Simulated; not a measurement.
# Be18O18, PBE +U: a self-consistent calculation at fixed positions

Program: an electronic-structure code (development build), plane waves with its own PAW datasets. The cell is a crystal's, with a point defect. It was generated, and needn't be a real material.

## Input

Lengths are in Å, energies in eV and positions fractional. Keys for the starting density, mixing and convergence are left out.

```yaml
crystal:
  lattice:
    - [8.02491619, 0.0, 0.0]
    - [-4.01245809, 6.94978128, 0.0]
    - [0.0, 0.0, 4.32007988]
  atoms:
    - { symbol: Be, position: [0.111111111, 0.888888889, 0.0] }
    - { symbol: Be, position: [0.111111111, 0.222222222, 0.0] }
    - { symbol: Be, position: [0.128858399, 0.5644292, 0.009663398] }
    - { symbol: Be, position: [0.444444444, 0.888888889, 0.0] }
    - { symbol: Be, position: [0.444444444, 0.222222222, 0.0] }
    - { symbol: Be, position: [0.444444444, 0.555555556, 0.0] }
    - { symbol: Be, position: [0.777777778, 0.888888889, 0.0] }
    - { symbol: Be, position: [0.768904134, 0.204474934, 0.009663398] }
    - { symbol: Be, position: [0.768904134, 0.5644292, 0.009663398] }
    - { symbol: Be, position: [0.222222222, 0.777777778, 0.5] }
    - { symbol: Be, position: [0.222222222, 0.111111111, 0.5] }
    - { symbol: Be, position: [0.222222222, 0.444444444, 0.5] }
    - { symbol: Be, position: [0.555555556, 0.777777778, 0.5] }
    - { symbol: Be, position: [0.555555556, 0.111111111, 0.5] }
    - { symbol: Be, position: [0.555555556, 0.444444444, 0.5] }
    - { symbol: Be, position: [0.888888889, 0.777777778, 0.5] }
    - { symbol: Be, position: [0.888888889, 0.111111111, 0.5] }
    - { symbol: Be, position: [0.888888889, 0.444444444, 0.469858609] }
    - { symbol: O, position: [0.111111111, 0.888888889, 0.379] }
    - { symbol: O, position: [0.111111111, 0.222222222, 0.379] }
    - { symbol: O, position: [0.111111111, 0.555555556, 0.379] }
    - { symbol: O, position: [0.444444444, 0.888888889, 0.379] }
    - { symbol: O, position: [0.444444444, 0.222222222, 0.379] }
    - { symbol: O, position: [0.444444444, 0.555555556, 0.379] }
    - { symbol: O, position: [0.777777778, 0.888888889, 0.379] }
    - { symbol: O, position: [0.777777778, 0.222222222, 0.379] }
    - { symbol: O, position: [0.777777778, 0.555555556, 0.379] }
    - { symbol: O, position: [0.222222222, 0.777777778, 0.879] }
    - { symbol: O, position: [0.222222222, 0.111111111, 0.879] }
    - { symbol: O, position: [0.222222222, 0.444444444, 0.879] }
    - { symbol: O, position: [0.555555556, 0.777777778, 0.879] }
    - { symbol: O, position: [0.555555556, 0.111111111, 0.879] }
    - { symbol: O, position: [0.555555556, 0.444444444, 0.879] }
    - { symbol: O, position: [0.888888889, 0.777777778, 0.879] }
    - { symbol: O, position: [0.888888889, 0.111111111, 0.879] }
    - { symbol: O, position: [0.888888889, 0.444444444, 0.879], spin: 1.0 }
kpoints:
  mp_grid: { grid: [3, 3, 4], shift: [0.0, 0.0, 0.5] }
magnetization:
  spin_polarized: true
scf:
  occupations: { method: fermi_dirac }
hamiltonian:
  pseudopotentials: { kind: paw }
  xc: pbe
  hubbard:
    projectors: all-electron-ortho-atomic
    sites: [{ species: O, l: p, u_eff: 8.52 }]
basis:
  ecutwfc: 420
total_charge: 1
```

## Result

- Free energy: -11911.7924 eV per cell, -330.8831 eV per atom (its zero depends on the PAW datasets)
- Energy extrapolated to zero smearing: -11911.7924 eV per cell
- Valence electrons: 143
- k-points at the start of the run: 18 (the crystal's symmetry wasn't imposed)
- Spin: collinear
- Total spin moment of the cell: about 1.0 μB

Electrons near each atom are the smooth valence density's integral over a sphere (radii in Å: Be 1.31, O 0.95). The spheres may overlap, only waves up to 11 Å⁻¹ are summed, and the values aren't ionic charges. The spin moments are the program's own, from other spheres that don't overlap.

| Atom | Electrons | Spin moment, μB |
|---|---|---|
| Be 1 | 4.60 | 0.00 |
| Be 2 | 4.60 | 0.00 |
| Be 3 | 4.62 | 0.00 |
| Be 4 | 4.60 | 0.00 |
| Be 5 | 4.60 | 0.00 |
| Be 6 | 4.61 | 0.00 |
| Be 7 | 4.60 | 0.00 |
| Be 8 | 4.56 | 0.01 |
| Be 9 | 4.62 | 0.00 |
| Be 10 | 4.60 | 0.00 |
| Be 11 | 4.60 | 0.00 |
| Be 12 | 4.60 | 0.00 |
| Be 13 | 4.61 | 0.00 |
| Be 14 | 4.60 | 0.00 |
| Be 15 | 4.60 | 0.00 |
| Be 16 | 4.60 | 0.00 |
| Be 17 | 4.60 | 0.00 |
| Be 18 | 4.63 | 0.00 |
| O 19 | 6.04 | 0.00 |
| O 20 | 6.04 | 0.00 |
| O 21 | 6.06 | 0.00 |
| O 22 | 6.04 | 0.00 |
| O 23 | 6.04 | 0.00 |
| O 24 | 6.04 | 0.00 |
| O 25 | 6.04 | 0.00 |
| O 26 | 6.05 | 0.01 |
| O 27 | 6.06 | 0.00 |
| O 28 | 6.04 | 0.01 |
| O 29 | 6.04 | 0.00 |
| O 30 | 6.05 | 0.00 |
| O 31 | 6.04 | 0.00 |
| O 32 | 6.04 | 0.01 |
| O 33 | 6.05 | 0.00 |
| O 34 | 6.04 | 0.01 |
| O 35 | 6.04 | 0.01 |
| O 36 | 5.61 | 0.69 |

Long-wave Fourier components of the smooth valence density, as its integral over the cell times exp(-iG·r), in electrons:

| h k l | d, Å | Re | Im |
|---|---|---|---|
| 1 0 0 | 6.950 | -0.50 | -0.32 |
| 1 -1 0 | 6.950 | 0.53 | 0.27 |
| 0 1 0 | 6.950 | 0.47 | 0.27 |
| 0 0 1 | 4.320 | -0.30 | -0.62 |
| 2 -1 0 | 4.013 | 0.29 | 0.50 |
| 1 1 0 | 4.013 | 0.23 | 0.43 |
| 1 -2 0 | 4.013 | -0.49 | 0.01 |
| 1 0 1 | 3.669 | -0.04 | -0.53 |
| 1 0 -1 | 3.669 | -0.63 | 0.13 |
| 1 -1 1 | 3.669 | 0.20 | 0.61 |
| 1 -1 -1 | 3.669 | 0.48 | -0.23 |
| 0 1 1 | 3.669 | 0.16 | 0.53 |
| 0 1 -1 | 3.669 | 0.46 | -0.22 |
| 2 0 0 | 3.475 | -0.18 | -0.55 |

This state isn't known to be the ground state.
